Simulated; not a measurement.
# CCl2H2, PBEsol: a self-consistent calculation at fixed positions

Program: an electronic-structure code (development build), plane waves with its own PAW datasets. The system is an isolated atom, molecule or cluster in a periodic box.

## Input

Lengths are in Å, energies in eV and positions fractional. Keys for the starting density, mixing and convergence are left out.

```yaml
crystal:
  lattice:
    - [11.431999, 0.0, 0.0]
    - [0.0, 11.572804, 0.0]
    - [0.0, 0.0, 11.61847]
  atoms:
    - { symbol: C, position: [0.505631862, 0.50995127, 0.532853636] }
    - { symbol: Cl, position: [0.412357722, 0.407340635, 0.487031642] }
    - { symbol: Cl, position: [0.559449231, 0.592659365, 0.405739588] }
    - { symbol: H, position: [0.470173085, 0.582260724, 0.594260412] }
    - { symbol: H, position: [0.587642278, 0.485124937, 0.56463952] }
kpoints:
  mp_grid: { grid: [1, 1, 1], shift: [0.0, 0.0, 0.0] }
magnetization:
  spin_polarized: false
scf:
  occupations: { method: gaussian, width: 0.0541 }
  lower_state_search: "off"
hamiltonian:
  pseudopotentials: { kind: paw }
  xc: pbesol
basis:
  ecutwfc: 420
```

## Result

- Free energy: -2400.2643 eV per cell, -480.0529 eV per atom (its zero depends on the PAW datasets)
- Energy extrapolated to zero smearing: -2400.2643 eV per cell
- Valence electrons: 20
- k-points at the start of the run: 1
- Spin: not polarised

Electrons near each atom are the smooth valence density's integral over a sphere (radii in Å: C 1.06, Cl 1.28, H 0.66). The spheres may overlap, only waves up to 11 Å⁻¹ are summed, and the values aren't ionic charges.

| Atom | Electrons |
|---|---|
| C 1 | 4.37 |
| Cl 2 | 6.43 |
| Cl 3 | 6.26 |
| H 4 | 0.77 |
| H 5 | 0.93 |

Long-wave Fourier components of the smooth valence density, as its integral over the cell times exp(-iG·r), in electrons:

| h k l | d, Å | Re | Im |
|---|---|---|---|
| 0 0 1 | 11.618 | -17.6 | -2.72 |
| 0 1 0 | 11.573 | -16.7 | 0.65 |
| 1 0 0 | 11.432 | -17.5 | -0.60 |
| 0 1 1 | 8.199 | 16.3 | 1.98 |
| 0 1 -1 | 8.199 | 13.3 | -1.94 |
| 1 0 1 | 8.149 | 16.3 | 3.24 |
| 1 0 -1 | 8.149 | 14.4 | -1.35 |
| 1 1 0 | 8.133 | 11.7 | -0.48 |
| 1 -1 0 | 8.133 | 17.7 | 1.27 |
| 1 1 1 | 6.663 | -12.3 | -1.20 |
| 1 1 -1 | 6.663 | -8.27 | 0.37 |
| 1 -1 1 | 6.663 | -15.0 | -3.43 |
| 1 -1 -1 | 6.663 | -16.2 | 1.51 |
| 0 0 2 | 5.809 | 11.9 | 3.67 |

This state isn't known to be the ground state.
